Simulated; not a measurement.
# As4S8Na4, PBE: a self-consistent calculation at fixed positions

Program: an electronic-structure code (development build), plane waves with its own PAW datasets. The cell is strained, with displaced atoms. It was generated, and needn't be a real material.

## Input

Lengths are in Å, energies in eV and positions fractional. Keys for the starting density, mixing and convergence are left out.

```yaml
crystal:
  lattice:
    - [6.008246, -0.084805, -0.054297]
    - [-0.163409, 11.411789, 0.104053]
    - [-0.346029, 0.055502, 5.620542]
  atoms:
    - { symbol: As, position: [0.510305, 0.135847, 0.7961] }
    - { symbol: As, position: [0.567626, 0.637801, 0.756239] }
    - { symbol: As, position: [0.503798, 0.850199, 0.236151] }
    - { symbol: As, position: [0.485142, 0.351437, 0.274172] }
    - { symbol: S, position: [0.510047, 0.166158, 0.374594] }
    - { symbol: S, position: [0.470978, 0.694081, 0.111267] }
    - { symbol: S, position: [0.474972, 0.82906, 0.643673] }
    - { symbol: S, position: [0.504745, 0.327161, 0.891257] }
    - { symbol: Na, position: [0.036248, 0.13474, 0.249503] }
    - { symbol: Na, position: [0.013301, 0.638709, 0.23403] }
    - { symbol: Na, position: [0.0429, 0.861088, 0.722847] }
    - { symbol: Na, position: [0.006388, 0.402054, 0.745192] }
    - { symbol: S, position: [0.119529, 0.389018, 0.299113] }
    - { symbol: S, position: [0.857143, 0.869302, 0.238131] }
    - { symbol: S, position: [0.937678, 0.638655, 0.740632] }
    - { symbol: S, position: [0.063704, 0.119716, 0.759132] }
kpoints:
  mp_grid: { grid: [3, 2, 3], shift: [0.0, 0.5, 0.5] }
magnetization:
  spin_polarized: false
scf:
  occupations: { method: fermi_dirac }
  lower_state_search: "off"
hamiltonian:
  pseudopotentials: { kind: paw }
  xc: pbe
basis:
  ecutwfc: 420
```

## Result

- Free energy: -32593.0380 eV per cell, -2037.0649 eV per atom (its zero depends on the PAW datasets)
- Energy extrapolated to zero smearing: -32593.0367 eV per cell
- Valence electrons: 144
- k-points at the start of the run: 9
- Spin: not polarised

Electrons near each atom are the smooth valence density's integral over a sphere (radii in Å: As 1.40, S 1.32, Na 1.40). The spheres may overlap, only waves up to 11 Å⁻¹ are summed, and the values aren't ionic charges.

| Atom | Electrons |
|---|---|
| As 1 | 13.79 |
| As 2 | 14.12 |
| As 3 | 14.73 |
| As 4 | 14.29 |
| S 5 | 5.39 |
| S 6 | 5.84 |
| S 7 | 5.36 |
| S 8 | 5.44 |
| Na 9 | 8.24 |
| Na 10 | 8.26 |
| Na 11 | 8.31 |
| Na 12 | 8.25 |
| S 13 | 5.33 |
| S 14 | 5.44 |
| S 15 | 5.37 |
| S 16 | 5.14 |

Long-wave Fourier components of the smooth valence density, as the integral over the cell of the density times exp(-iG·r), in electrons:

| h k l | d, Å | Re | Im |
|---|---|---|---|
| 0 1 0 | 11.407 | -0.26 | 3.34 |
| 1 0 0 | 5.992 | -23.0 | -0.40 |
| 0 2 0 | 5.704 | -24.0 | -0.48 |
| 0 0 1 | 5.617 | 2.50 | 0.00 |
| 1 -1 0 | 5.365 | 6.45 | -3.44 |
| 1 1 0 | 5.246 | -12.9 | 0.86 |
| 0 1 1 | 5.075 | -3.41 | -0.39 |
| 0 1 -1 | 5.003 | 0.81 | 2.41 |
| 1 0 -1 | 4.249 | 0.47 | -1.70 |
| 1 -2 0 | 4.188 | 12.6 | 2.78 |
| 1 2 0 | 4.076 | 24.0 | -3.67 |
| 0 2 1 | 4.038 | 21.0 | -0.35 |
| 1 -1 -1 | 4.025 | -10.7 | 2.81 |
| 0 2 -1 | 3.967 | -24.1 | -12.8 |

This state isn't known to be the ground state.
